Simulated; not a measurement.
# Os2LuSi2, a composed functional: a self-consistent calculation at fixed positions

Program: an electronic-structure code (development build), plane waves with its own PAW datasets. The cell is strained, with displaced atoms. It was generated, and needn't be a real material.

## Input

Lengths are in Å, energies in eV and positions fractional. Keys for the starting density, mixing and convergence are left out.

```yaml
crystal:
  lattice:
    - [-0.00151, 4.000304, 0.001205]
    - [3.999889, -0.00151, -0.000457]
    - [1.999721, 1.997996, -4.646542]
  atoms:
    - { symbol: Os, position: [0.727171, 0.238482, 0.524224] }
    - { symbol: Os, position: [0.264608, 0.747598, 0.492479] }
    - { symbol: Lu, position: [0.993799, 0.003797, 0.000571] }
    - { symbol: Si, position: [0.377451, 0.382217, 0.250847] }
    - { symbol: Si, position: [0.638329, 0.625498, 0.734528] }
kpoints:
  mp_grid: { grid: [5, 5, 4], shift: [0.5, 0.5, 0.5] }
magnetization:
  spin_polarized: false
scf:
  occupations: { method: cold, width: 0.1025 }
  lower_state_search: "off"
hamiltonian:
  pseudopotentials: { kind: paw }
  xc: { exchange: { b88: 0.5, pbe: 0.5 }, correlation: pbesol }
basis:
  ecutwfc: 420
```

## Result

- Free energy: -38882.5299 eV per cell, -7776.5060 eV per atom (its zero depends on the PAW datasets)
- Energy extrapolated to zero smearing: -38882.5306 eV per cell
- Valence electrons: 65
- k-points at the start of the run: 50
- Spin: not polarised

Electrons near each atom are the smooth valence density's integral over a sphere (radii in Å: Os 1.40, Lu 1.40, Si 1.40). The spheres may overlap, only waves up to 11 Å⁻¹ are summed, and the values aren't ionic charges.

| Atom | Electrons |
|---|---|
| Os 1 | 15.55 |
| Os 2 | 15.54 |
| Lu 3 | 22.99 |
| Si 4 | 4.49 |
| Si 5 | 4.84 |

Long-wave Fourier components of the smooth valence density, as its integral over the cell times exp(-iG·r), in electrons:

| h k l | d, Å | Re | Im |
|---|---|---|---|
| 0 0 1 | 4.647 | -4.32 | 1.24 |
| 1 0 0 | 3.675 | 14.1 | 0.81 |
| 0 1 1 | 3.674 | 18.4 | -0.60 |
| 0 1 0 | 3.674 | 17.2 | -0.36 |
| 1 0 1 | 3.674 | 17.0 | 0.67 |
| 1 -1 0 | 2.830 | 1.31 | 1.30 |
| 1 1 1 | 2.827 | 1.30 | -0.17 |
| 1 0 -1 | 2.450 | 18.9 | 0.80 |
| 0 1 2 | 2.450 | 13.4 | -0.26 |
| 0 1 -1 | 2.449 | 14.0 | -0.53 |
| 1 0 2 | 2.449 | 17.0 | 0.42 |
| 1 -1 -1 | 2.417 | 28.4 | 1.46 |
| 1 -1 1 | 2.416 | 28.7 | -0.10 |
| 1 1 0 | 2.416 | 28.6 | 1.19 |

This state isn't known to be the ground state.
